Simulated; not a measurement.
# AgSbLi2, r2SCAN: a self-consistent calculation at fixed positions

Program: an electronic-structure code (development build), plane waves with its own PAW datasets. The cell is a known structure type with other elements put in, at an estimated volume, with no exact symmetry. It was generated, and needn't be a real material.

## Input

Lengths are in Å, energies in eV and positions fractional. Keys for the starting density, mixing and convergence are left out.

```yaml
crystal:
  lattice:
    - [0.05884886, 3.29038862, 3.29091985]
    - [3.38025559, 0.00598083, 3.34378788]
    - [3.33401576, 3.29701682, 0.05222066]
  atoms:
    - { symbol: Ag, position: [0.785653, 0.74822, 0.745279] }
    - { symbol: Sb, position: [0.002036, 0.955015, 0.020755] }
    - { symbol: Li, position: [0.236993, 0.27646, 0.221937] }
    - { symbol: Li, position: [0.543038, 0.41575, 0.539862] }
kpoints:
  mp_grid: { grid: [5, 5, 5], shift: [0.5, 0.5, 0.5] }
magnetization:
  spin_polarized: false
scf:
  occupations: { method: methfessel_paxton, width: 0.0234 }
  lower_state_search: "off"
hamiltonian:
  pseudopotentials: { kind: paw }
  xc: r2scan
basis:
  ecutwfc: 500
```

## Result

- Free energy: -14515.1072 eV per cell, -3628.7768 eV per atom (its zero depends on the PAW datasets)
- Energy extrapolated to zero smearing: -14515.1072 eV per cell
- Valence electrons: 40
- k-points at the start of the run: 63
- Spin: not polarised

Electrons near each atom are the smooth valence density's integral over a sphere (radii in Å: Ag 1.40, Sb 1.40, Li 1.40). The spheres may overlap, only waves up to 11 Å⁻¹ are summed, and the values aren't ionic charges.

| Atom | Electrons |
|---|---|
| Ag 1 | 18.15 |
| Sb 2 | 13.24 |
| Li 3 | 2.71 |
| Li 4 | 2.61 |

Long-wave Fourier components of the smooth valence density, as the integral over the cell of the density times exp(-iG·r), in electrons:

| h k l | d, Å | Re | Im |
|---|---|---|---|
| 1 1 1 | 3.859 | 5.66 | -10.9 |
| 0 1 0 | 3.849 | 7.98 | 14.5 |
| 0 0 1 | 3.779 | 8.43 | 11.7 |
| 1 0 0 | 3.768 | 12.0 | 12.5 |
| 0 1 1 | 3.326 | -4.07 | 1.45 |
| 1 0 1 | 3.291 | -3.92 | -0.23 |
| 1 1 0 | 3.290 | -3.98 | 6.09 |
| 1 2 1 | 2.377 | 19.5 | 1.80 |
| 1 1 2 | 2.344 | 20.1 | -1.45 |
| 1 -1 0 | 2.335 | 19.0 | -5.10 |
| 0 1 -1 | 2.327 | 19.0 | 3.13 |
| 2 1 1 | 2.326 | 19.2 | -3.27 |
| 1 0 -1 | 2.303 | 19.6 | -1.90 |
| 1 2 2 | 2.022 | 5.56 | 8.16 |

This state isn't known to be the ground state.
